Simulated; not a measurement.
# Cs, a composed functional: a self-consistent calculation at fixed positions

Program: an electronic-structure code (development build), plane waves with its own PAW datasets. The system is an isolated atom, molecule or cluster in a periodic box.

## Input

Lengths are in Å, energies in eV and positions fractional. Keys for the starting density, mixing and convergence are left out.

```yaml
crystal:
  lattice:
    - [9.768686, 0.0, 0.0]
    - [0.0, 8.469084, 0.0]
    - [0.0, 0.0, 9.401301]
  atoms:
    - { symbol: Cs, position: [0.671403, 0.80444, 0.002501] }
kpoints:
  mp_grid: { grid: [1, 1, 1], shift: [0.0, 0.0, 0.0] }
magnetization:
  spin_polarized: false
scf:
  occupations: { method: fermi_dirac }
  lower_state_search: "off"
hamiltonian:
  pseudopotentials: { kind: paw }
  xc: { exchange: r2scan, correlation: pbesol }
basis:
  ecutwfc: 500
```

## Result

- Free energy: -5695.5680 eV per cell, -5695.5680 eV per atom (its zero depends on the PAW datasets)
- Energy extrapolated to zero smearing: -5695.4987 eV per cell
- Valence electrons: 9
- k-points at the start of the run: 1
- Spin: not polarised

Electrons near each atom are the smooth valence density's integral over a sphere (radii in Å: Cs 1.40). The spheres may overlap, only waves up to 11 Å⁻¹ are summed, and the values aren't ionic charges.

| Atom | Electrons |
|---|---|
| Cs 1 | 6.67 |

Long-wave Fourier components of the smooth valence density, as its integral over the cell times exp(-iG·r), in electrons:

| h k l | d, Å | Re | Im |
|---|---|---|---|
| 1 0 0 | 9.769 | -3.60 | 6.69 |
| 0 0 1 | 9.401 | 7.50 | -0.12 |
| 0 1 0 | 8.469 | 2.41 | 6.78 |
| 1 0 1 | 6.774 | -3.09 | 5.96 |
| 1 0 -1 | 6.774 | -3.27 | 5.86 |
| 1 1 0 | 6.399 | -6.44 | -0.98 |
| 1 -1 0 | 6.399 | 4.37 | 4.83 |
| 0 1 1 | 6.292 | 2.26 | 6.05 |
| 0 1 -1 | 6.292 | 2.07 | 6.12 |
| 1 1 1 | 5.290 | -5.84 | -0.80 |
| 1 1 -1 | 5.290 | -5.81 | -0.98 |
| 1 -1 1 | 5.290 | 4.02 | 4.31 |
| 1 -1 -1 | 5.290 | 3.88 | 4.44 |
| 2 0 0 | 4.884 | -3.10 | -4.69 |

This state isn't known to be the ground state.
